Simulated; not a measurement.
# Fe2Se8Hf4, PBE: a self-consistent calculation at fixed positions

Program: an electronic-structure code (development build), plane waves with its own PAW datasets. The cell is a known structure type with other elements put in, at an estimated volume. It was generated, and needn't be a real material.

## Input

Lengths are in Å, energies in eV and positions fractional. Keys for the starting density, mixing and convergence are left out.

```yaml
crystal:
  lattice:
    - [0.0, 5.541507, 5.541507]
    - [5.541507, 0.0, 5.541507]
    - [5.541507, 5.541507, 0.0]
  atoms:
    - { symbol: Fe, position: [0.0, 0.0, 0.0] }
    - { symbol: Fe, position: [0.25, 0.25, 0.25] }
    - { symbol: Se, position: [0.383, 0.383, 0.383] }
    - { symbol: Se, position: [0.399, 0.867, 0.867] }
    - { symbol: Se, position: [0.383, 0.383, 0.851] }
    - { symbol: Se, position: [0.867, 0.399, 0.867] }
    - { symbol: Se, position: [0.851, 0.383, 0.383] }
    - { symbol: Se, position: [0.867, 0.867, 0.867] }
    - { symbol: Se, position: [0.383, 0.851, 0.383] }
    - { symbol: Se, position: [0.867, 0.867, 0.399] }
    - { symbol: Hf, position: [0.625, 0.625, 0.625] }
    - { symbol: Hf, position: [0.125, 0.625, 0.625] }
    - { symbol: Hf, position: [0.625, 0.625, 0.125] }
    - { symbol: Hf, position: [0.625, 0.125, 0.625] }
kpoints:
  mp_grid: { grid: [3, 3, 3], shift: [0.0, 0.0, 0.0] }
magnetization:
  spin_polarized: false
scf:
  occupations: { method: fermi_dirac }
  lower_state_search: "off"
hamiltonian:
  pseudopotentials: { kind: paw }
  xc: pbe
basis:
  ecutwfc: 420
```

## Result

- Free energy: -115608.5211 eV per cell, -8257.7515 eV per atom (its zero depends on the PAW datasets)
- Energy extrapolated to zero smearing: -115608.1546 eV per cell
- Valence electrons: 264
- k-points at the start of the run: 4
- Spin: not polarised

Electrons near each atom are the smooth valence density's integral over a sphere (radii in Å: Fe 1.40, Se 1.40, Hf 1.40). The spheres may overlap, only waves up to 11 Å⁻¹ are summed, and the values aren't ionic charges.

| Atom | Electrons |
|---|---|
| Fe 1 | 15.29 |
| Fe 2 | 15.29 |
| Se 3 | 15.20 |
| Se 4 | 15.20 |
| Se 5 | 15.20 |
| Se 6 | 15.20 |
| Se 7 | 15.20 |
| Se 8 | 15.20 |
| Se 9 | 15.20 |
| Se 10 | 15.20 |
| Hf 11 | 23.91 |
| Hf 12 | 23.91 |
| Hf 13 | 23.91 |
| Hf 14 | 23.91 |

Long-wave Fourier components of the smooth valence density, as its integral over the cell times exp(-iG·r), in electrons:

| h k l | d, Å | Re | Im |
|---|---|---|---|
| 0 0 1 | 6.399 | -24.4 | 24.4 |
| 0 1 0 | 6.399 | -24.4 | 24.4 |
| 1 0 0 | 6.399 | -24.4 | 24.4 |
| 1 1 1 | 6.399 | -24.4 | -24.4 |
| 0 1 -1 | 3.918 | 26.9 | 0.00 |
| 1 0 -1 | 3.918 | 26.9 | 0.00 |
| 1 1 2 | 3.918 | 26.9 | 0.00 |
| 1 2 1 | 3.918 | 26.9 | 0.00 |
| 1 -1 0 | 3.918 | 26.9 | 0.00 |
| 2 1 1 | 3.918 | 26.9 | 0.00 |
| 0 1 2 | 3.342 | 36.5 | 36.5 |
| 0 2 1 | 3.342 | 36.5 | 36.5 |
| 1 0 2 | 3.342 | 36.5 | 36.5 |
| 1 1 -1 | 3.342 | 36.5 | -36.5 |

This state isn't known to be the ground state.
